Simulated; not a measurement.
# HfSi3, r2SCAN: a self-consistent calculation at fixed positions

Program: an electronic-structure code (development build), plane waves with its own PAW datasets. The cell is a known structure type with other elements put in, at an estimated volume, with no exact symmetry. It was generated, and needn't be a real material.

## Input

Lengths are in Å, energies in eV and positions fractional. Keys for the starting density, mixing and convergence are left out.

```yaml
crystal:
  lattice:
    - [0.0136056, 3.80866891, -0.02428518]
    - [3.76002937, 0.0136056, 0.00323174]
    - [1.88305647, 1.93939545, -4.44391384]
  atoms:
    - { symbol: Hf, position: [0.052384, 0.957762, 0.985103] }
    - { symbol: Si, position: [0.414611, 0.49646, 0.067057] }
    - { symbol: Si, position: [0.740292, 0.331215, 0.460206] }
    - { symbol: Si, position: [0.248961, 0.75611, 0.515213] }
kpoints:
  mp_grid: { grid: [5, 5, 4], shift: [0.0, 0.0, 0.0] }
magnetization:
  spin_polarized: false
scf:
  occupations: { method: tetrahedron }
  lower_state_search: "off"
hamiltonian:
  pseudopotentials: { kind: paw }
  xc: r2scan
basis:
  ecutwfc: 500
```

## Result

- Free energy: -17648.9595 eV per cell, -4412.2399 eV per atom (its zero depends on the PAW datasets)
- Valence electrons: 38
- k-points at the start of the run: 51
- Spin: not polarised

Electrons near each atom are the smooth valence density's integral over a sphere (radii in Å: Hf 1.40, Si 1.40). The spheres may overlap, only waves up to 11 Å⁻¹ are summed, and the values aren't ionic charges.

| Atom | Electrons |
|---|---|
| Hf 1 | 24.39 |
| Si 2 | 3.82 |
| Si 3 | 3.53 |
| Si 4 | 3.43 |

Long-wave Fourier components of the smooth valence density, as its integral over the cell times exp(-iG·r), in electrons:

| h k l | d, Å | Re | Im |
|---|---|---|---|
| 0 0 1 | 4.433 | 18.8 | 0.74 |
| 1 0 1 | 3.515 | 17.7 | -4.70 |
| 1 0 0 | 3.483 | 16.6 | -7.05 |
| 0 1 0 | 3.464 | 16.1 | 5.26 |
| 0 1 1 | 3.459 | 16.6 | 7.34 |
| 1 1 1 | 2.685 | 15.4 | 0.85 |
| 1 -1 0 | 2.666 | 12.5 | -9.03 |
| 1 0 2 | 2.349 | 13.5 | -2.06 |
| 0 1 -1 | 2.326 | 13.9 | 2.20 |
| 0 1 2 | 2.321 | 12.6 | 6.44 |
| 1 0 -1 | 2.321 | 12.6 | -6.13 |
| 1 1 2 | 2.305 | 14.9 | 1.62 |
| 1 -1 1 | 2.295 | 12.9 | -6.44 |
| 1 1 0 | 2.289 | 14.7 | -0.86 |

This state isn't known to be the ground state.
